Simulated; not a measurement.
# W4Yb4Co2, r2SCAN: a self-consistent calculation at fixed positions

Program: an electronic-structure code (development build), plane waves with its own PAW datasets. The cell is a known structure type with other elements put in, at an estimated volume. It was generated, and needn't be a real material.

## Input

Lengths are in Å, energies in eV and positions fractional. Keys for the starting density, mixing and convergence are left out.

```yaml
crystal:
  lattice:
    - [0.0, 3.988752, 0.0]
    - [5.060694, -1.994376, 0.0]
    - [-0.363895, 1.994376, -8.438483]
  atoms:
    - { symbol: W, position: [0.3495, 0.2641, 0.5651] }
    - { symbol: W, position: [0.6505, 0.7359, 0.4349] }
    - { symbol: Yb, position: [0.18848, 0.27187, 0.89491] }
    - { symbol: Yb, position: [0.81152, 0.72813, 0.10509] }
    - { symbol: Yb, position: [0.99928, 0.67198, 0.67342] }
    - { symbol: Yb, position: [0.00072, 0.32802, 0.32658] }
    - { symbol: Co, position: [0.2726, 0.9222, 0.377] }
    - { symbol: Co, position: [0.7274, 0.0778, 0.623] }
    - { symbol: W, position: [0.497, 0.8693, 0.8753] }
    - { symbol: W, position: [0.503, 0.1307, 0.1247] }
kpoints:
  mp_grid: { grid: [5, 4, 2], shift: [0.5, 0.5, 0.0] }
magnetization:
  spin_polarized: false
scf:
  occupations: { method: fermi_dirac }
  lower_state_search: standard
hamiltonian:
  pseudopotentials: { kind: paw }
  xc: r2scan
basis:
  ecutwfc: 500
```

## Result

- Free energy: -107067.9180 eV per cell, -10706.7918 eV per atom (its zero depends on the PAW datasets)
- Energy extrapolated to zero smearing: -107067.6702 eV per cell
- Valence electrons: 186
- k-points at the start of the run: 20
- Spin: not polarised

Electrons near each atom are the smooth valence density's integral over a sphere (radii in Å: W 1.40, Yb 1.40, Co 1.39). The spheres may overlap, only waves up to 11 Å⁻¹ are summed, and the values aren't ionic charges.

| Atom | Electrons |
|---|---|
| W 1 | 12.95 |
| W 2 | 12.95 |
| Yb 3 | 22.38 |
| Yb 4 | 22.38 |
| Yb 5 | 22.44 |
| Yb 6 | 22.44 |
| Co 7 | 17.71 |
| Co 8 | 17.71 |
| W 9 | 12.82 |
| W 10 | 12.82 |

Long-wave Fourier components of the smooth valence density, as its integral over the cell times exp(-iG·r), in electrons:

| h k l | d, Å | Re | Im |
|---|---|---|---|
| 0 0 1 | 8.438 | -13.9 | 0.00 |
| 0 1 0 | 5.056 | 14.9 | 0.00 |
| 0 1 -1 | 4.422 | -2.78 | 0.00 |
| 0 1 1 | 4.257 | -2.34 | 0.00 |
| 0 0 2 | 4.219 | 2.00 | 0.00 |
| 1 0 0 | 3.636 | 18.0 | 0.00 |
| 1 -1 1 | 3.636 | 18.0 | 0.00 |
| 1 0 1 | 3.612 | 1.14 | 0.00 |
| 1 -1 0 | 3.612 | 1.14 | 0.00 |
| 0 1 -2 | 3.310 | -14.4 | 0.00 |
| 0 1 2 | 3.173 | 29.7 | 0.00 |
| 1 0 -1 | 3.120 | -11.8 | 0.00 |
| 1 -1 2 | 3.120 | -11.9 | 0.00 |
| 1 0 2 | 3.075 | 24.5 | 0.00 |

This state isn't known to be the ground state.
